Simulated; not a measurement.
# As4SrBrO6, r2SCAN: a self-consistent calculation at fixed positions

Program: an electronic-structure code (development build), plane waves with its own PAW datasets. The cell is a known structure type with other elements put in, at an estimated volume. It was generated, and needn't be a real material.

## Input

Lengths are in Å, energies in eV and positions fractional. Keys for the starting density, mixing and convergence are left out.

```yaml
crystal:
  lattice:
    - [5.246007, 0.0, 0.0]
    - [-2.623004, 4.54318, 0.0]
    - [0.0, 0.0, 8.882623]
  atoms:
    - { symbol: As, position: [0.33333, 0.66667, 0.29528] }
    - { symbol: As, position: [0.66667, 0.33333, 0.29528] }
    - { symbol: As, position: [0.33333, 0.66667, 0.70472] }
    - { symbol: As, position: [0.66667, 0.33333, 0.70472] }
    - { symbol: Sr, position: [0.0, 0.0, 0.0] }
    - { symbol: Br, position: [0.0, 0.0, 0.5] }
    - { symbol: O, position: [0.5, 0.5, 0.1861] }
    - { symbol: O, position: [0.0, 0.5, 0.1861] }
    - { symbol: O, position: [0.5, 0.0, 0.1861] }
    - { symbol: O, position: [0.5, 0.5, 0.8139] }
    - { symbol: O, position: [0.5, 0.0, 0.8139] }
    - { symbol: O, position: [0.0, 0.5, 0.8139] }
kpoints:
  mp_grid: { grid: [4, 4, 2], shift: [0.0, 0.0, 0.5] }
magnetization:
  spin_polarized: false
scf:
  occupations: { method: cold, width: 0.1408 }
  lower_state_search: "off"
hamiltonian:
  pseudopotentials: { kind: paw }
  xc: r2scan
basis:
  ecutwfc: 500
```

## Result

- Free energy: -29218.4206 eV per cell, -2434.8684 eV per atom (its zero depends on the PAW datasets)
- Energy extrapolated to zero smearing: -29218.4166 eV per cell
- Valence electrons: 113
- k-points at the start of the run: 4
- Spin: not polarised

Electrons near each atom are the smooth valence density's integral over a sphere (radii in Å: As 1.40, Sr 1.40, Br 1.40, O 0.95). The spheres may overlap, only waves up to 11 Å⁻¹ are summed, and the values aren't ionic charges.

| Atom | Electrons |
|---|---|
| As 1 | 15.11 |
| As 2 | 15.11 |
| As 3 | 15.11 |
| As 4 | 15.11 |
| Sr 5 | 7.83 |
| Br 6 | 6.04 |
| O 7 | 5.84 |
| O 8 | 5.84 |
| O 9 | 5.84 |
| O 10 | 5.84 |
| O 11 | 5.84 |
| O 12 | 5.84 |

Long-wave Fourier components of the smooth valence density, as its integral over the cell times exp(-iG·r), in electrons:

| h k l | d, Å | Re | Im |
|---|---|---|---|
| 0 0 1 | 8.883 | 0.05 | 0.00 |
| 0 1 0 | 4.543 | -23.5 | 0.00 |
| 1 0 0 | 4.543 | -23.5 | 0.00 |
| 1 -1 0 | 4.543 | -23.5 | 0.00 |
| 0 0 2 | 4.441 | -50.6 | 0.00 |
| 0 1 1 | 4.045 | 4.25 | 0.00 |
| 0 1 -1 | 4.045 | 4.25 | 0.00 |
| 1 0 1 | 4.045 | 4.25 | 0.00 |
| 1 0 -1 | 4.045 | 4.25 | 0.00 |
| 1 -1 1 | 4.045 | 4.25 | 0.00 |
| 1 -1 -1 | 4.045 | 4.25 | 0.00 |
| 0 1 2 | 3.176 | 31.5 | 0.00 |
| 0 1 -2 | 3.176 | 31.5 | 0.00 |
| 1 -1 2 | 3.176 | 31.5 | 0.00 |

This state isn't known to be the ground state.
